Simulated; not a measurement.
# BaTiO3, r2SCAN: a self-consistent calculation at fixed positions

Program: an electronic-structure code (development build), plane waves with its own PAW datasets. The cell matches entry 9014743 of the Crystallography Open Database, at 1.010 times its volume per atom.

## Input

Lengths are in Å, energies in eV and positions fractional. Keys for the starting density, mixing and convergence are left out.

```yaml
crystal:
  lattice:
    - [4.0163169, 0.0, 0.0]
    - [0.01128573, 4.01629684, 0.0]
    - [0.01128573, 0.01125564, 4.0162868]
  atoms:
    - { symbol: Ba, position: [0.0, 0.0, 0.0] }
    - { symbol: Ti, position: [0.4872, 0.4872, 0.4872] }
    - { symbol: O, position: [0.5109, 0.5109, 0.0193] }
    - { symbol: O, position: [0.0193, 0.5109, 0.5109] }
    - { symbol: O, position: [0.5109, 0.0193, 0.5109] }
kpoints:
  mp_grid: { grid: [5, 5, 5], shift: [0.5, 0.5, 0.5] }
magnetization:
  spin_polarized: false
scf:
  occupations: { method: fermi_dirac }
  lower_state_search: "off"
hamiltonian:
  pseudopotentials: { kind: paw }
  xc: r2scan
basis:
  ecutwfc: 500
```

## Result

- Free energy: -10183.8360 eV per cell, -2036.7672 eV per atom (its zero depends on the PAW datasets)
- Energy extrapolated to zero smearing: -10183.8360 eV per cell
- Valence electrons: 40
- k-points at the start of the run: 19
- Spin: not polarised

Electrons near each atom are the smooth valence density's integral over a sphere (radii in Å: Ba 1.40, Ti 1.40, O 0.95). The spheres may overlap, only waves up to 11 Å⁻¹ are summed, and the values aren't ionic charges.

| Atom | Electrons |
|---|---|
| Ba 1 | 7.44 |
| Ti 2 | 11.82 |
| O 3 | 5.75 |
| O 4 | 5.75 |
| O 5 | 5.75 |

Long-wave Fourier components of the smooth valence density, as its integral over the cell times exp(-iG·r), in electrons:

| h k l | d, Å | Re | Im |
|---|---|---|---|
| 0 0 1 | 4.016 | -8.52 | -0.63 |
| 1 0 0 | 4.016 | -8.52 | -0.63 |
| 0 1 0 | 4.016 | -8.52 | -0.63 |
| 0 1 1 | 2.844 | 5.56 | 2.20 |
| 1 0 1 | 2.844 | 5.56 | 2.20 |
| 1 1 0 | 2.844 | 5.56 | 2.20 |
| 0 1 -1 | 2.836 | 5.51 | 0.00 |
| 1 0 -1 | 2.836 | 5.51 | 0.00 |
| 1 -1 0 | 2.836 | 5.51 | 0.00 |
| 1 1 1 | 2.325 | 6.96 | -4.25 |
| 1 1 -1 | 2.317 | 7.10 | -1.42 |
| 1 -1 1 | 2.317 | 7.10 | -1.42 |
| 1 -1 -1 | 2.317 | 7.10 | 1.42 |
| 0 0 2 | 2.008 | 14.7 | -0.84 |

This state isn't known to be the ground state.
